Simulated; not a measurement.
# Br4Zn8N4Co, a composed functional +U: a self-consistent calculation at fixed positions

Program: an electronic-structure code (development build), plane waves with its own PAW datasets. The cell is a crystal's, with a point defect. It was generated, and needn't be a real material.

## Input

Lengths are in Å, energies in eV and positions fractional. Keys for the starting density, mixing and convergence are left out.

```yaml
crystal:
  lattice:
    - [6.307799, -0.010637, 0.009264]
    - [-0.013078, 7.567313, -0.12886]
    - [0.009074, -0.10265, 6.360961]
  atoms:
    - { symbol: Br, position: [0.41969, 0.393526, 0.356957] }
    - { symbol: Br, position: [0.581597, 0.631529, 0.901738] }
    - { symbol: Br, position: [0.053863, 0.889357, 0.848731] }
    - { symbol: Br, position: [0.923773, 0.111154, 0.355632] }
    - { symbol: Zn, position: [0.654106, 0.663506, 0.348448] }
    - { symbol: Zn, position: [0.373453, 0.302655, 0.853402] }
    - { symbol: Zn, position: [0.8771, 0.16903, 0.863526] }
    - { symbol: Zn, position: [0.125334, 0.811127, 0.321041] }
    - { symbol: Zn, position: [0.451668, 0.981409, 0.662018] }
    - { symbol: Zn, position: [0.469522, 0.021769, 0.175631] }
    - { symbol: Zn, position: [0.044577, 0.498687, 0.169781] }
    - { symbol: Zn, position: [0.966365, 0.519361, 0.652179] }
    - { symbol: "N", position: [0.429926, 0.8581, 0.39097] }
    - { symbol: "N", position: [0.52433, 0.090794, 0.87621] }
    - { symbol: "N", position: [0.035195, 0.384029, 0.846624] }
    - { symbol: "N", position: [0.903054, 0.636704, 0.431779] }
    - { symbol: Co, position: [0.320381, 0.665887, 0.571916], spin: 3.0 }
kpoints:
  mp_grid: { grid: [3, 3, 3], shift: [0.0, 0.5, 0.0] }
magnetization:
  spin_polarized: true
scf:
  occupations: { method: fermi_dirac }
hamiltonian:
  pseudopotentials: { kind: paw }
  xc: { exchange: { slater: 0.73, pbe: 0.27 }, correlation: pbe }
  hubbard:
    projectors: all-electron-ortho-atomic
    sites: [{ species: Co, l: d, u_eff: 5.03 }]
basis:
  ecutwfc: 420
```

## Result

- Free energy: -43231.9610 eV per cell, -2543.0565 eV per atom (its zero depends on the PAW datasets)
- Energy extrapolated to zero smearing: -43231.9121 eV per cell
- Valence electrons: 161
- k-points at the start of the run: 14
- Spin: collinear
- Total spin moment of the cell: about 1.9 μB

Electrons near each atom are the smooth valence density's integral over a sphere (radii in Å: Br 1.40, Zn 1.40, N 1.02, Co 1.39). The spheres may overlap, only waves up to 11 Å⁻¹ are summed, and the values aren't ionic charges. The spin moments are the program's own, from other spheres that don't overlap.

| Atom | Electrons | Spin moment, μB |
|---|---|---|
| Br 1 | 6.08 | 0.01 |
| Br 2 | 5.99 | 0.01 |
| Br 3 | 6.04 | 0.01 |
| Br 4 | 6.00 | 0.00 |
| Zn 5 | 12.12 | 0.00 |
| Zn 6 | 11.35 | 0.00 |
| Zn 7 | 11.35 | 0.00 |
| Zn 8 | 11.56 | 0.00 |
| Zn 9 | 12.29 | 0.00 |
| Zn 10 | 11.42 | 0.00 |
| Zn 11 | 11.13 | -0.01 |
| Zn 12 | 12.53 | 0.00 |
| N 13 | 4.89 | -0.02 |
| N 14 | 5.00 | 0.01 |
| N 15 | 4.88 | 0.00 |
| N 16 | 5.08 | 0.00 |
| Co 17 | 16.64 | 1.68 |

Eigenvalues of the Hubbard occupation matrices (spin up; spin down):

- Co 17 3d: 0.97 0.97 0.98 0.98 0.99; 0.06 0.08 0.95 0.96 0.97

Long-wave Fourier components of the smooth valence density, as its integral over the cell times exp(-iG·r), in electrons:

| h k l | d, Å | Re | Im |
|---|---|---|---|
| 0 1 0 | 7.564 | -7.18 | 16.8 |
| 0 0 1 | 6.358 | -14.2 | 5.21 |
| 1 0 0 | 6.308 | -4.85 | -17.9 |
| 0 1 -1 | 4.949 | -8.69 | -34.3 |
| 1 -1 0 | 4.852 | -31.6 | 3.85 |
| 1 1 0 | 4.837 | -13.9 | -2.74 |
| 0 1 1 | 4.790 | 29.3 | -35.0 |
| 1 0 1 | 4.484 | 7.48 | 6.88 |
| 1 0 -1 | 4.472 | 1.00 | 10.5 |
| 1 -1 1 | 3.902 | -1.40 | -5.38 |
| 1 1 -1 | 3.885 | -7.60 | 5.21 |
| 1 -1 -1 | 3.815 | 18.3 | 3.74 |
| 1 1 1 | 3.815 | -11.7 | 10.4 |
| 0 2 0 | 3.782 | 9.00 | -18.4 |

This state isn't known to be the ground state.
